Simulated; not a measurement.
# Gd2Cl6, PBE: a self-consistent calculation at fixed positions

Program: an electronic-structure code (development build), plane waves with its own PAW datasets. The cell is a slab in vacuum. It was generated, and needn't be a real material.

## Input

Lengths are in Å, energies in eV and positions fractional. Keys for the starting density, mixing and convergence are left out.

```yaml
crystal:
  lattice:
    - [7.534873, 0.0, 0.0]
    - [-0.012263, 4.192896, 0.0]
    - [0.0, 0.0, 14.677095]
  atoms:
    - { symbol: Gd, position: [0.584768, 0.284065, 0.036218], spin: 7.0 }
    - { symbol: Gd, position: [0.064477, 0.759518, 0.202908], spin: 7.0 }
    - { symbol: Cl, position: [0.216508, 0.237643, 0.075656] }
    - { symbol: Cl, position: [0.956172, 0.767595, 0.405688] }
    - { symbol: Cl, position: [0.846155, 0.251931, 0.202327] }
    - { symbol: Cl, position: [0.433838, 0.837656, 0.194652] }
    - { symbol: Cl, position: [0.305458, 0.232203, 0.311615] }
    - { symbol: Cl, position: [0.855413, 0.797411, 0.048274] }
kpoints:
  mp_grid: { grid: [3, 4, 1], shift: [0.5, 0.5, 0.0] }
magnetization:
  spin_polarized: true
scf:
  occupations: { method: fermi_dirac, width: 0.0326 }
hamiltonian:
  pseudopotentials: { kind: paw }
  xc: pbe
basis:
  ecutwfc: 420
```

## Result

- Free energy: -25152.8676 eV per cell, -3144.1084 eV per atom (its zero depends on the PAW datasets)
- Energy extrapolated to zero smearing: -25152.8457 eV per cell
- Valence electrons: 78
- k-points at the start of the run: 6
- Spin: collinear
- Total spin moment of the cell: about 13.3 μB

Electrons near each atom are the smooth valence density's integral over a sphere (radii in Å: Gd 1.40, Cl 1.28). The spheres may overlap, only waves up to 11 Å⁻¹ are summed, and the values aren't ionic charges. The spin moments are the program's own, from other spheres that don't overlap.

| Atom | Electrons | Spin moment, μB |
|---|---|---|
| Gd 1 | 15.55 | 6.64 |
| Gd 2 | 15.54 | 6.86 |
| Cl 3 | 6.23 | -0.01 |
| Cl 4 | 6.03 | -0.24 |
| Cl 5 | 6.28 | -0.01 |
| Cl 6 | 6.16 | -0.09 |
| Cl 7 | 6.08 | -0.19 |
| Cl 8 | 6.24 | 0.00 |

Long-wave Fourier components of the smooth valence density, as its integral over the cell times exp(-iG·r), in electrons:

| h k l | d, Å | Re | Im |
|---|---|---|---|
| 0 0 1 | 14.677 | 30.3 | -48.9 |
| 1 0 0 | 7.535 | 8.07 | -1.07 |
| 0 0 2 | 7.338 | -2.08 | -21.9 |
| 1 0 1 | 6.703 | -16.2 | -5.12 |
| 1 0 -1 | 6.703 | -1.76 | 18.0 |
| 1 0 2 | 5.257 | -12.1 | 14.5 |
| 1 0 -2 | 5.257 | -15.1 | 13.3 |
| 0 0 3 | 4.892 | 1.37 | -7.14 |
| 0 1 0 | 4.193 | 3.50 | -0.62 |
| 1 0 3 | 4.103 | -7.22 | 10.8 |
| 1 0 -3 | 4.103 | -21.8 | -0.09 |
| 0 1 1 | 4.032 | 5.45 | -14.2 |
| 0 1 -1 | 4.032 | -6.43 | -6.66 |
| 2 0 0 | 3.767 | 10.8 | -4.12 |

This state isn't known to be the ground state.
